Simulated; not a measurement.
# P2SrNi2, PBE: a self-consistent calculation at fixed positions

Program: an electronic-structure code (development build), plane waves with its own PAW datasets. The cell is a known structure type with other elements put in, at an estimated volume. It was generated, and needn't be a real material.

## Input

Lengths are in Å, energies in eV and positions fractional. Keys for the starting density, mixing and convergence are left out.

```yaml
crystal:
  lattice:
    - [0.0, 3.940372, 0.0]
    - [3.940372, 0.0, 0.0]
    - [1.970186, 1.970186, -5.439629]
  atoms:
    - { symbol: P, position: [0.375, 0.375, 0.25] }
    - { symbol: P, position: [0.625, 0.625, 0.75] }
    - { symbol: Sr, position: [0.0, 0.0, 0.0] }
    - { symbol: Ni, position: [0.75, 0.25, 0.5] }
    - { symbol: Ni, position: [0.25, 0.75, 0.5] }
kpoints:
  mp_grid: { grid: [5, 5, 4], shift: [0.5, 0.5, 0.5] }
magnetization:
  spin_polarized: false
scf:
  occupations: { method: fermi_dirac }
  lower_state_search: "off"
hamiltonian:
  pseudopotentials: { kind: paw }
  xc: pbe
basis:
  ecutwfc: 420
```

## Result

- Free energy: -16738.6124 eV per cell, -3347.7225 eV per atom (its zero depends on the PAW datasets)
- Energy extrapolated to zero smearing: -16738.5418 eV per cell
- Valence electrons: 56
- k-points at the start of the run: 30
- Spin: not polarised

Electrons near each atom are the smooth valence density's integral over a sphere (radii in Å: P 1.39, Sr 1.40, Ni 1.38). The spheres may overlap, only waves up to 11 Å⁻¹ are summed, and the values aren't ionic charges.

| Atom | Electrons |
|---|---|
| P 1 | 4.61 |
| P 2 | 4.61 |
| Sr 3 | 8.10 |
| Ni 4 | 17.70 |
| Ni 5 | 17.70 |

Long-wave Fourier components of the smooth valence density, as its integral over the cell times exp(-iG·r), in electrons:

| h k l | d, Å | Re | Im |
|---|---|---|---|
| 0 0 1 | 5.440 | -25.2 | 0.00 |
| 0 1 0 | 3.705 | 2.17 | 0.00 |
| 0 1 1 | 3.705 | 2.17 | 0.00 |
| 1 0 0 | 3.705 | 2.17 | 0.00 |
| 1 0 1 | 3.705 | 2.17 | 0.00 |
| 1 1 1 | 2.786 | -19.1 | 0.00 |
| 1 -1 0 | 2.786 | -19.1 | 0.00 |
| 0 0 2 | 2.720 | 27.0 | 0.00 |
| 0 1 2 | 2.668 | 5.79 | 0.00 |
| 0 1 -1 | 2.668 | 5.79 | 0.00 |
| 1 0 2 | 2.668 | 5.79 | 0.00 |
| 1 0 -1 | 2.668 | 5.79 | 0.00 |
| 1 1 0 | 2.480 | 28.0 | 0.00 |
| 1 1 2 | 2.480 | 28.0 | 0.00 |

This state isn't known to be the ground state.
